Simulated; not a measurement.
# NiO2H2, CAM-B3LYP: a self-consistent calculation at fixed positions

Program: an electronic-structure code (development build), plane waves with its own PAW datasets. The cell is a known structure type with other elements put in, at an estimated volume. It was generated, and needn't be a real material.

## Input

Lengths are in Å, energies in eV and positions fractional. Keys for the starting density, mixing and convergence are left out.

```yaml
crystal:
  lattice:
    - [1.52134832, 2.63505028, 0.0]
    - [-1.52134832, 2.63505028, 0.0]
    - [0.0, 0.0, 4.615369]
  atoms:
    - { symbol: Ni, position: [0.0, 0.0, 0.0], spin: 2.0 }
    - { symbol: O, position: [0.3333, 0.3334, 0.2216] }
    - { symbol: O, position: [0.6667, 0.6666, 0.7784] }
    - { symbol: H, position: [0.3333, 0.3334, 0.4303] }
    - { symbol: H, position: [0.6667, 0.6666, 0.5697] }
kpoints:
  mp_grid: { grid: [4, 4, 2], shift: [0, 0, 0] }
magnetization:
  spin_polarized: true
scf:
  occupations: { method: fermi_dirac }
hamiltonian:
  pseudopotentials: { kind: paw }
  xc: cam_b3lyp
basis:
  ecutwfc: 420
```

## Result

The hybrid ran on the mesh above. Its free energy and density were then corrected to a 7×7×4 mesh, by adding the change that a BLYP run showed between the two meshes.

- Free energy: -7017.8884 eV per cell, -1403.5777 eV per atom (its zero depends on the PAW datasets)
- Valence electrons: 32
- k-points at the start of the run: 14
- Spin: collinear
- Total spin moment of the cell: about 2.0 μB

Electrons near each atom are the smooth valence density's integral over a sphere (radii in Å: Ni 1.38, O 0.95, H 0.66). The spheres may overlap, only waves up to 11 Å⁻¹ are summed, and the values aren't ionic charges. The spin moments are the program's own, from other spheres that don't overlap.

| Atom | Electrons | Spin moment, μB |
|---|---|---|
| Ni 1 | 17.82 | 1.72 |
| O 2 | 5.94 | 0.06 |
| O 3 | 5.94 | 0.06 |
| H 4 | 1.07 | 0.00 |
| H 5 | 1.07 | 0.00 |

Long-wave Fourier components of the smooth valence density, as its integral over the cell times exp(-iG·r), in electrons:

| h k l | d, Å | Re | Im |
|---|---|---|---|
| 0 0 1 | 4.615 | 16.3 | 0.00 |
| 0 1 0 | 2.635 | 8.07 | 0.00 |
| 1 1 0 | 2.635 | 8.07 | 0.00 |
| 1 0 0 | 2.635 | 8.07 | 0.00 |
| 0 0 2 | 2.308 | 5.13 | 0.00 |
| 0 1 1 | 2.288 | 4.86 | 0.00 |
| 0 1 -1 | 2.288 | 17.8 | 0.00 |
| 1 0 1 | 2.288 | 4.86 | 0.00 |
| 1 0 -1 | 2.288 | 17.8 | 0.00 |
| 1 1 1 | 2.288 | 17.8 | 0.00 |
| 1 1 -1 | 2.288 | 4.86 | 0.00 |
| 0 1 2 | 1.736 | 10.3 | 0.00 |
| 0 1 -2 | 1.736 | 12.5 | 0.00 |
| 1 0 2 | 1.736 | 10.3 | 0.00 |

This state isn't known to be the ground state.
